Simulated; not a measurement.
# Li2Cu4O8, r2SCAN: a self-consistent calculation at fixed positions

Program: an electronic-structure code (development build), plane waves with its own PAW datasets. The cell is a known structure type with other elements put in, then strained and with its atoms displaced. It was generated, and needn't be a real material.

## Input

Lengths are in Å, energies in eV and positions fractional. Keys for the starting density, mixing and convergence are left out.

```yaml
crystal:
  lattice:
    - [-0.050942, 4.187323, 4.155043]
    - [4.058855, 0.056315, 4.047786]
    - [4.100695, 4.121905, 0.014476]
  atoms:
    - { symbol: Li, position: [0.1149, 0.148732, 0.130919] }
    - { symbol: Li, position: [0.89113, 0.8723, 0.870136] }
    - { symbol: Cu, position: [0.514198, 0.512192, 0.496511] }
    - { symbol: Cu, position: [0.97881, 0.514309, 0.514267] }
    - { symbol: Cu, position: [0.479747, 0.519894, 0.007044] }
    - { symbol: Cu, position: [0.526771, 0.99257, 0.444704] }
    - { symbol: O, position: [0.26424, 0.243357, 0.241193] }
    - { symbol: O, position: [0.286554, 0.771403, 0.733221] }
    - { symbol: O, position: [0.249631, 0.250091, 0.714614] }
    - { symbol: O, position: [0.752241, 0.2611, 0.722446] }
    - { symbol: O, position: [0.742597, 0.214491, 0.257656] }
    - { symbol: O, position: [0.737664, 0.778442, 0.721745] }
    - { symbol: O, position: [0.304195, 0.704048, 0.252568] }
    - { symbol: O, position: [0.778101, 0.739916, 0.258177] }
kpoints:
  mp_grid: { grid: [4, 4, 4], shift: [0.0, 0.5, 0.5] }
magnetization:
  spin_polarized: false
scf:
  occupations: { method: fermi_dirac, width: 0.066 }
  lower_state_search: "off"
hamiltonian:
  pseudopotentials: { kind: paw }
  xc: r2scan
basis:
  ecutwfc: 500
```

## Result

- Free energy: -31471.5755 eV per cell, -2247.9697 eV per atom (its zero depends on the PAW datasets)
- Energy extrapolated to zero smearing: -31471.4735 eV per cell
- Valence electrons: 130
- k-points at the start of the run: 32
- Spin: not polarised

Electrons near each atom are the smooth valence density's integral over a sphere (radii in Å: Li 1.40, Cu 1.40, O 0.95). The spheres may overlap, only waves up to 11 Å⁻¹ are summed, and the values aren't ionic charges.

| Atom | Electrons |
|---|---|
| Li 1 | 4.29 |
| Li 2 | 4.21 |
| Cu 3 | 19.12 |
| Cu 4 | 19.20 |
| Cu 5 | 19.22 |
| Cu 6 | 19.85 |
| O 7 | 5.59 |
| O 8 | 5.61 |
| O 9 | 5.50 |
| O 10 | 5.57 |
| O 11 | 5.60 |
| O 12 | 5.56 |
| O 13 | 5.64 |
| O 14 | 5.68 |

Long-wave Fourier components of the smooth valence density, as its integral over the cell times exp(-iG·r), in electrons:

| h k l | d, Å | Re | Im |
|---|---|---|---|
| 1 0 0 | 4.830 | -32.7 | 4.67 |
| 1 1 1 | 4.751 | 33.7 | 4.98 |
| 0 0 1 | 4.729 | -32.9 | -5.57 |
| 0 1 0 | 4.665 | -29.1 | 5.11 |
| 1 0 1 | 4.125 | 0.18 | -1.07 |
| 0 1 1 | 4.104 | 0.47 | -5.28 |
| 1 1 0 | 4.092 | -0.51 | -1.19 |
| 2 1 1 | 2.949 | -3.99 | -2.36 |
| 1 0 -1 | 2.931 | 2.38 | -15.0 |
| 1 -1 0 | 2.912 | 4.66 | 6.43 |
| 1 1 2 | 2.907 | -1.80 | -6.92 |
| 1 2 1 | 2.866 | -3.51 | 5.61 |
| 0 1 -1 | 2.863 | 4.37 | 2.43 |
| 2 0 1 | 2.511 | -22.7 | 1.85 |

This state isn't known to be the ground state.
